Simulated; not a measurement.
# Bi3N, PBE: a self-consistent calculation at fixed positions

Program: an electronic-structure code (development build), plane waves with its own PAW datasets. The cell is a known structure type with other elements put in, then strained and with its atoms displaced. It was generated, and needn't be a real material.

## Input

Lengths are in Å, energies in eV and positions fractional. Keys for the starting density, mixing and convergence are left out.

```yaml
crystal:
  lattice:
    - [4.996837, 0.016736, 0.058286]
    - [0.016736, 4.93256, 0.01788]
    - [0.058286, 0.01788, 4.989323]
  atoms:
    - { symbol: Bi, position: [0.489142, 0.006424, 0.986074] }
    - { symbol: Bi, position: [0.999417, 0.500589, 0.996648] }
    - { symbol: Bi, position: [0.013689, 0.001353, 0.515502] }
    - { symbol: "N", position: [0.995441, 0.009309, 0.995273] }
kpoints:
  mp_grid: { grid: [4, 4, 4], shift: [0.0, 0.5, 0.0] }
magnetization:
  spin_polarized: false
scf:
  occupations: { method: fermi_dirac }
  lower_state_search: "off"
hamiltonian:
  pseudopotentials: { kind: paw }
  xc: pbe
basis:
  ecutwfc: 420
```

## Result

- Free energy: -37570.5368 eV per cell, -9392.6342 eV per atom (its zero depends on the PAW datasets)
- Energy extrapolated to zero smearing: -37570.4945 eV per cell
- Valence electrons: 50
- k-points at the start of the run: 32
- Spin: not polarised

Electrons near each atom are the smooth valence density's integral over a sphere (radii in Å: Bi 1.40, N 1.02). The spheres may overlap, only waves up to 11 Å⁻¹ are summed, and the values aren't ionic charges.

| Atom | Electrons |
|---|---|
| Bi 1 | 12.69 |
| Bi 2 | 12.71 |
| Bi 3 | 12.70 |
| N 4 | 4.70 |

Long-wave Fourier components of the smooth valence density, as its integral over the cell times exp(-iG·r), in electrons:

| h k l | d, Å | Re | Im |
|---|---|---|---|
| 1 0 0 | 4.996 | 15.8 | -1.62 |
| 0 0 1 | 4.988 | 15.8 | 2.51 |
| 0 1 0 | 4.932 | 15.7 | -0.77 |
| 1 0 1 | 3.572 | -5.14 | 0.70 |
| 1 1 0 | 3.522 | -5.37 | -1.23 |
| 0 1 1 | 3.520 | -5.29 | 1.13 |
| 1 -1 0 | 3.498 | -5.27 | -1.43 |
| 0 1 -1 | 3.495 | -5.34 | -2.07 |
| 1 0 -1 | 3.489 | -5.25 | -0.07 |
| 1 1 1 | 2.906 | -19.2 | 0.41 |
| 1 -1 1 | 2.880 | -18.9 | 0.00 |
| 1 -1 -1 | 2.849 | -18.9 | 0.02 |
| 1 1 -1 | 2.848 | -18.9 | 0.42 |
| 2 0 0 | 2.498 | 21.7 | 0.04 |

This state isn't known to be the ground state.
